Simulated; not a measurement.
# Ga, PBEsol with spin-orbit coupling: a self-consistent calculation at fixed positions

Program: an electronic-structure code (development build), plane waves with its own PAW datasets. The cell matches entry 9012723 of the Crystallography Open Database, at 1.021 times its volume per atom.

## Input

Lengths are in Å, energies in eV and positions fractional. Keys for the starting density, mixing and convergence are left out.

```yaml
crystal:
  lattice:
    - [0.0, 2.827189, 0.0]
    - [2.827189, 0.0, 0.0]
    - [1.413594, 1.413594, -2.244232]
  atoms:
    - { symbol: Ga, position: [0.0, 0.0, 0.0] }
kpoints:
  mp_grid: { grid: [7, 7, 8], shift: [0.0, 0.0, 0.0] }
magnetization:
  noncollinear: true
  spin_orbit: true
scf:
  occupations: { method: fermi_dirac }
hamiltonian:
  pseudopotentials: { kind: paw_fr }
  xc: pbesol
basis:
  ecutwfc: 420
```

## Result

- Free energy: -3743.2530 eV per cell, -3743.2530 eV per atom (its zero depends on the PAW datasets)
- Energy extrapolated to zero smearing: -3743.2459 eV per cell
- Valence electrons: 13
- k-points at the start of the run: 116
- Spin: spinor wavefunctions, with every site's spin moment under 0.01 μB

Electrons near each atom are the smooth valence density's integral over a sphere (radii in Å: Ga 1.40). The spheres may overlap, only waves up to 11 Å⁻¹ are summed, and the values aren't ionic charges.

| Atom | Electrons |
|---|---|
| Ga 1 | 11.93 |

Long-wave Fourier components of the smooth valence density, as its integral over the cell times exp(-iG·r), in electrons:

| h k l | d, Å | Re | Im |
|---|---|---|---|
| 0 1 1 | 2.392 | 7.87 | 0.00 |
| 1 0 1 | 2.392 | 7.87 | 0.00 |
| 0 1 0 | 2.392 | 7.87 | 0.00 |
| 1 0 0 | 2.392 | 7.87 | 0.00 |
| 0 0 1 | 2.244 | 7.55 | 0.00 |
| 1 1 1 | 1.999 | 6.90 | 0.00 |
| 1 -1 0 | 1.999 | 6.89 | 0.00 |
| 1 1 2 | 1.493 | 5.35 | 0.00 |
| 1 1 0 | 1.493 | 5.35 | 0.00 |
| 1 -1 1 | 1.493 | 5.35 | 0.00 |
| 1 -1 -1 | 1.493 | 5.35 | 0.00 |
| 0 2 1 | 1.414 | 5.05 | 0.00 |
| 2 0 1 | 1.414 | 5.05 | 0.00 |
| 1 0 2 | 1.322 | 4.67 | 0.00 |

This state isn't known to be the ground state.
